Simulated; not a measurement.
# PdBr2, PBE: a self-consistent calculation at fixed positions

Program: an electronic-structure code (development build), plane waves with its own PAW datasets. The cell is a known structure type with other elements put in, at an estimated volume. It was generated, and needn't be a real material.

## Input

Lengths are in Å, energies in eV and positions fractional. Keys for the starting density, mixing and convergence are left out.

```yaml
crystal:
  lattice:
    - [1.811661, 3.137888, 0.0]
    - [-1.811661, 3.137888, 0.0]
    - [0.0, 0.0, 6.084619]
  atoms:
    - { symbol: Pd, position: [0.0, 0.0, 0.0] }
    - { symbol: Br, position: [0.33333, 0.33334, 0.25] }
    - { symbol: Br, position: [0.66667, 0.66666, 0.75] }
kpoints:
  mp_grid: { grid: [6, 6, 3], shift: [0.0, 0.0, 0.0] }
magnetization:
  spin_polarized: false
scf:
  occupations: { method: fermi_dirac }
  lower_state_search: "off"
hamiltonian:
  pseudopotentials: { kind: paw }
  xc: pbe
basis:
  ecutwfc: 420
```

## Result

- Free energy: -12539.5756 eV per cell, -4179.8585 eV per atom (its zero depends on the PAW datasets)
- Energy extrapolated to zero smearing: -12539.5071 eV per cell
- Valence electrons: 32
- k-points at the start of the run: 17
- Spin: not polarised

Electrons near each atom are the smooth valence density's integral over a sphere (radii in Å: Pd 1.40, Br 1.40). The spheres may overlap, only waves up to 11 Å⁻¹ are summed, and the values aren't ionic charges.

| Atom | Electrons |
|---|---|
| Pd 1 | 17.25 |
| Br 2 | 6.09 |
| Br 3 | 6.09 |

Long-wave Fourier components of the smooth valence density, as the integral over the cell of the density times exp(-iG·r), in electrons:

| h k l | d, Å | Re | Im |
|---|---|---|---|
| 0 0 1 | 6.085 | 16.0 | 0.00 |
| 0 1 0 | 3.138 | 8.97 | 0.00 |
| 1 0 0 | 3.138 | 8.97 | 0.00 |
| 1 1 0 | 3.138 | 8.97 | 0.00 |
| 0 0 2 | 3.042 | 5.97 | 0.00 |
| 0 1 1 | 2.789 | 6.72 | 0.00 |
| 0 1 -1 | 2.789 | 15.1 | 0.00 |
| 1 0 1 | 2.789 | 6.72 | 0.00 |
| 1 0 -1 | 2.789 | 15.1 | 0.00 |
| 1 1 1 | 2.789 | 15.1 | 0.00 |
| 1 1 -1 | 2.789 | 6.72 | 0.00 |
| 0 1 2 | 2.184 | 9.56 | 0.00 |
| 0 1 -2 | 2.184 | 9.57 | 0.00 |
| 1 0 2 | 2.184 | 9.56 | 0.00 |

This state isn't known to be the ground state.
